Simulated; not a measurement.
# CrCo, LDA: a self-consistent calculation at fixed positions

Program: an electronic-structure code (development build), plane waves with its own PAW datasets. The cell is a known structure type with other elements put in, at an estimated volume. It was generated, and needn't be a real material.

## Input

Lengths are in Å, energies in eV and positions fractional. Keys for the starting density, mixing and convergence are left out.

```yaml
crystal:
  lattice:
    - [2.8168307, 0.0, 0.0]
    - [0.0, 2.8168307, 0.0]
    - [0.0, 0.0, 2.8168307]
  atoms:
    - { symbol: Cr, position: [0.0, 0.0, 0.0], spin: 2.72, spin_axis: [0.0, 0.0, 1.0] }
    - { symbol: Co, position: [0.5, 0.5, 0.5], spin: 2.72, spin_axis: [0.86603, 0.0, 0.5] }
kpoints:
  mp_grid: { grid: [6, 6, 6], shift: [0.5, 0.5, 0.5] }
magnetization:
  noncollinear: true
  spin_orbit: false
scf:
  occupations: { method: fermi_dirac }
hamiltonian:
  pseudopotentials: { kind: paw }
  xc: lda
basis:
  ecutwfc: 420
```

## Result

The moments were held by a constraint that the input above leaves out: spin_locking {"lock_directions": true}.

- Free energy: -8385.3009 eV per cell, -4192.6504 eV per atom (its zero depends on the PAW datasets)
- Energy extrapolated to zero smearing: -8385.2587 eV per cell
- Valence electrons: 31
- k-points at the start of the run: 10
- Spin: spinor wavefunctions
- Total spin moment of the cell: about (1.1, 0.0, 2.2) μB

Electrons near each atom are the smooth valence density's integral over a sphere (radii in Å: Cr 1.40, Co 1.39). The spheres may overlap, only waves up to 11 Å⁻¹ are summed, and the values aren't ionic charges. The spin moments are the program's own, under a smooth weight round each atom that overlaps its neighbours', so an atom can show some of a neighbour's spin and they needn't add up to the total.

| Atom | Electrons | Spin moment (x, y, z), μB |
|---|---|---|
| Cr 1 | 13.88 | 0.03, 0.00, 1.46 |
| Co 2 | 17.14 | 1.02, 0.00, 0.69 |

Long-wave Fourier components of the smooth valence density, as the integral over the cell of the density times exp(-iG·r), in electrons:

| h k l | d, Å | Re | Im |
|---|---|---|---|
| 0 0 1 | 2.817 | -3.20 | 0.00 |
| 0 1 0 | 2.817 | -3.20 | 0.00 |
| 1 0 0 | 2.817 | -3.20 | 0.00 |
| 0 1 1 | 1.992 | 16.0 | 0.00 |
| 0 1 -1 | 1.992 | 16.0 | 0.00 |
| 1 0 1 | 1.992 | 16.0 | 0.00 |
| 1 0 -1 | 1.992 | 16.0 | 0.00 |
| 1 1 0 | 1.992 | 16.0 | 0.00 |
| 1 -1 0 | 1.992 | 16.0 | 0.00 |
| 1 1 1 | 1.626 | -2.69 | 0.00 |
| 1 1 -1 | 1.626 | -2.69 | 0.00 |
| 1 -1 1 | 1.626 | -2.69 | 0.00 |
| 1 -1 -1 | 1.626 | -2.69 | 0.00 |
| 0 0 2 | 1.408 | 10.5 | 0.00 |
